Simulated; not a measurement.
# H2BaGa2, PBE: a self-consistent calculation at fixed positions

Program: an electronic-structure code (development build), plane waves with its own PAW datasets. The cell matches entry 4123998 of the Crystallography Open Database, at 1.037 times its volume per atom.

## Input

Lengths are in Å, energies in eV and positions fractional. Keys for the starting density, mixing and convergence are left out.

```yaml
crystal:
  lattice:
    - [2.291766, 3.969452, 0.0]
    - [-2.291766, 3.969452, 0.0]
    - [0.0, 0.0, 4.958525]
  atoms:
    - { symbol: H, position: [0.3333, 0.3334, 0.1232] }
    - { symbol: H, position: [0.6667, 0.6666, 0.8768] }
    - { symbol: Ba, position: [0.0, 0.0, 0.0] }
    - { symbol: Ga, position: [0.3333, 0.3334, 0.468] }
    - { symbol: Ga, position: [0.6667, 0.6666, 0.532] }
kpoints:
  mp_grid: { grid: [5, 5, 4], shift: [0.0, 0.0, 0.0] }
magnetization:
  spin_polarized: false
scf:
  occupations: { method: fermi_dirac }
  lower_state_search: "off"
hamiltonian:
  pseudopotentials: { kind: paw }
  xc: pbe
basis:
  ecutwfc: 420
```

## Result

- Free energy: -13549.5597 eV per cell, -2709.9119 eV per atom (its zero depends on the PAW datasets)
- Energy extrapolated to zero smearing: -13549.5518 eV per cell
- Valence electrons: 38
- k-points at the start of the run: 33
- Spin: not polarised

Electrons near each atom are the smooth valence density's integral over a sphere (radii in Å: H 0.66, Ba 1.40, Ga 1.40). The spheres may overlap, only waves up to 11 Å⁻¹ are summed, and the values aren't ionic charges.

| Atom | Electrons |
|---|---|
| H 1 | 0.66 |
| H 2 | 0.66 |
| Ba 3 | 7.36 |
| Ga 4 | 12.10 |
| Ga 5 | 12.10 |

Long-wave Fourier components of the smooth valence density, as its integral over the cell times exp(-iG·r), in electrons:

| h k l | d, Å | Re | Im |
|---|---|---|---|
| 0 0 1 | 4.958 | -14.3 | 0.00 |
| 0 1 0 | 3.970 | -6.09 | 0.00 |
| 1 1 0 | 3.970 | -6.07 | 0.00 |
| 1 0 0 | 3.970 | -6.07 | 0.00 |
| 0 1 1 | 3.099 | 8.06 | 0.00 |
| 0 1 -1 | 3.099 | 16.2 | 0.00 |
| 1 1 1 | 3.099 | 16.2 | 0.00 |
| 1 1 -1 | 3.099 | 8.05 | 0.00 |
| 1 0 1 | 3.099 | 8.05 | 0.00 |
| 1 0 -1 | 3.099 | 16.2 | 0.00 |
| 0 0 2 | 2.479 | 17.2 | 0.00 |
| 1 2 0 | 2.292 | 18.1 | 0.00 |
| 1 -1 0 | 2.292 | 18.1 | 0.00 |
| 2 1 0 | 2.292 | 18.1 | 0.00 |

This state isn't known to be the ground state.
